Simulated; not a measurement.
# Sn3Ti2Cu, PBE with spin-orbit coupling: a self-consistent calculation at fixed positions

Program: an electronic-structure code (development build), plane waves with its own PAW datasets. The cell is a known structure type with other elements put in, at an estimated volume. It was generated, and needn't be a real material.

## Input

Lengths are in Å, energies in eV and positions fractional. Keys for the starting density, mixing and convergence are left out.

```yaml
crystal:
  lattice:
    - [3.829362, 0.0, 0.0]
    - [0.0, 3.829362, 0.0]
    - [0.0, 0.0, 8.436444]
  atoms:
    - { symbol: Sn, position: [0.0, 0.5, 0.3835] }
    - { symbol: Sn, position: [0.5, 0.0, 0.6165] }
    - { symbol: Ti, position: [0.0, 0.5, 0.7315] }
    - { symbol: Ti, position: [0.5, 0.0, 0.2685] }
    - { symbol: Sn, position: [0.5, 0.5, 0.0] }
    - { symbol: Cu, position: [0.0, 0.0, 0.0] }
kpoints:
  mp_grid: { grid: [5, 5, 2], shift: [0.0, 0.0, 0.5] }
magnetization:
  noncollinear: true
  spin_orbit: true
scf:
  occupations: { method: cold, width: 0.0105 }
hamiltonian:
  pseudopotentials: { kind: paw_fr }
  xc: pbe
basis:
  ecutwfc: 420
```

## Result

- Free energy: -29703.8296 eV per cell, -4950.6383 eV per atom (its zero depends on the PAW datasets)
- Energy extrapolated to zero smearing: -29703.8294 eV per cell
- Valence electrons: 85
- k-points at the start of the run: 6
- Spin: spinor wavefunctions, with every site's spin moment under 0.01 μB

Electrons near each atom are the smooth valence density's integral over a sphere (radii in Å: Sn 1.40, Ti 1.40, Cu 1.40). The spheres may overlap, only waves up to 11 Å⁻¹ are summed, and the values aren't ionic charges.

| Atom | Electrons |
|---|---|
| Sn 1 | 12.35 |
| Sn 2 | 12.35 |
| Ti 3 | 10.76 |
| Ti 4 | 10.76 |
| Sn 5 | 12.38 |
| Cu 6 | 18.48 |

Long-wave Fourier components of the smooth valence density, as its integral over the cell times exp(-iG·r), in electrons:

| h k l | d, Å | Re | Im |
|---|---|---|---|
| 0 0 1 | 8.436 | 9.38 | 0.00 |
| 0 0 2 | 4.218 | 11.3 | 0.00 |
| 0 1 0 | 3.829 | 6.19 | 0.00 |
| 1 0 0 | 3.829 | 6.19 | 0.00 |
| 0 1 1 | 3.487 | 6.29 | -3.76 |
| 0 1 -1 | 3.487 | 6.29 | 3.76 |
| 1 0 1 | 3.487 | 6.29 | 3.76 |
| 1 0 -1 | 3.487 | 6.29 | -3.76 |
| 0 1 2 | 2.835 | 6.44 | -12.2 |
| 0 1 -2 | 2.835 | 6.44 | 12.2 |
| 1 0 2 | 2.835 | 6.44 | 12.2 |
| 1 0 -2 | 2.835 | 6.44 | -12.2 |
| 0 0 3 | 2.812 | 35.6 | 0.00 |
| 1 1 0 | 2.708 | -6.76 | 0.00 |

This state isn't known to be the ground state.
